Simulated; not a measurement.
# RhGa6Pt, PBE: a self-consistent calculation at fixed positions

Program: an electronic-structure code (development build), plane waves with its own PAW datasets. The cell is a known structure type with other elements put in, then strained and with its atoms displaced. It was generated, and needn't be a real material.

## Input

Lengths are in Å, energies in eV and positions fractional. Keys for the starting density, mixing and convergence are left out.

```yaml
crystal:
  lattice:
    - [5.832629, -0.056583, -0.034408]
    - [-2.965317, 5.014503, -0.032651]
    - [-2.964475, 1.637115, 5.340071]
  atoms:
    - { symbol: Rh, position: [0.498847, 0.491186, 0.509131] }
    - { symbol: Ga, position: [0.226139, 0.117059, 0.744999] }
    - { symbol: Ga, position: [0.884164, 0.366517, 0.752385] }
    - { symbol: Ga, position: [0.621065, 0.750848, 0.753274] }
    - { symbol: Ga, position: [0.763465, 0.884867, 0.243728] }
    - { symbol: Ga, position: [0.122721, 0.620257, 0.255936] }
    - { symbol: Ga, position: [0.371063, 0.232888, 0.254137] }
    - { symbol: Pt, position: [0.993626, 0.993945, 0.002291] }
kpoints:
  mp_grid: { grid: [4, 4, 4], shift: [0.0, 0.5, 0.0] }
magnetization:
  spin_polarized: false
scf:
  occupations: { method: cold, width: 0.033 }
  lower_state_search: "off"
hamiltonian:
  pseudopotentials: { kind: paw }
  xc: pbe
basis:
  ecutwfc: 420
```

## Result

- Free energy: -41621.9239 eV per cell, -5202.7405 eV per atom (its zero depends on the PAW datasets)
- Energy extrapolated to zero smearing: -41621.9240 eV per cell
- Valence electrons: 113
- k-points at the start of the run: 32
- Spin: not polarised

Electrons near each atom are the smooth valence density's integral over a sphere (radii in Å: Rh 1.40, Ga 1.40, Pt 1.40). The spheres may overlap, only waves up to 11 Å⁻¹ are summed, and the values aren't ionic charges.

| Atom | Electrons |
|---|---|
| Rh 1 | 16.93 |
| Ga 2 | 12.36 |
| Ga 3 | 12.36 |
| Ga 4 | 12.47 |
| Ga 5 | 12.38 |
| Ga 6 | 12.30 |
| Ga 7 | 12.41 |
| Pt 8 | 18.09 |

Long-wave Fourier components of the smooth valence density, as its integral over the cell times exp(-iG·r), in electrons:

| h k l | d, Å | Re | Im |
|---|---|---|---|
| 0 0 1 | 5.338 | 0.36 | 0.64 |
| 1 -1 -1 | 4.840 | 3.66 | -0.04 |
| 0 1 0 | 4.787 | 2.79 | -0.90 |
| 1 0 0 | 4.737 | 3.59 | -0.15 |
| 1 -1 0 | 4.287 | 36.4 | 0.95 |
| 1 0 -1 | 4.275 | 35.7 | 2.48 |
| 0 1 1 | 4.194 | 35.5 | 0.36 |
| 0 1 -1 | 3.153 | 15.6 | 2.87 |
| 1 -1 -2 | 3.144 | 14.7 | 1.11 |
| 1 0 1 | 3.092 | 14.9 | 1.58 |
| 2 -1 -1 | 2.916 | -5.86 | 0.92 |
| 1 -2 -1 | 2.912 | -3.29 | 0.96 |
| 1 1 0 | 2.863 | -3.00 | 0.20 |
| 1 0 -2 | 2.721 | -2.77 | 0.03 |

This state isn't known to be the ground state.
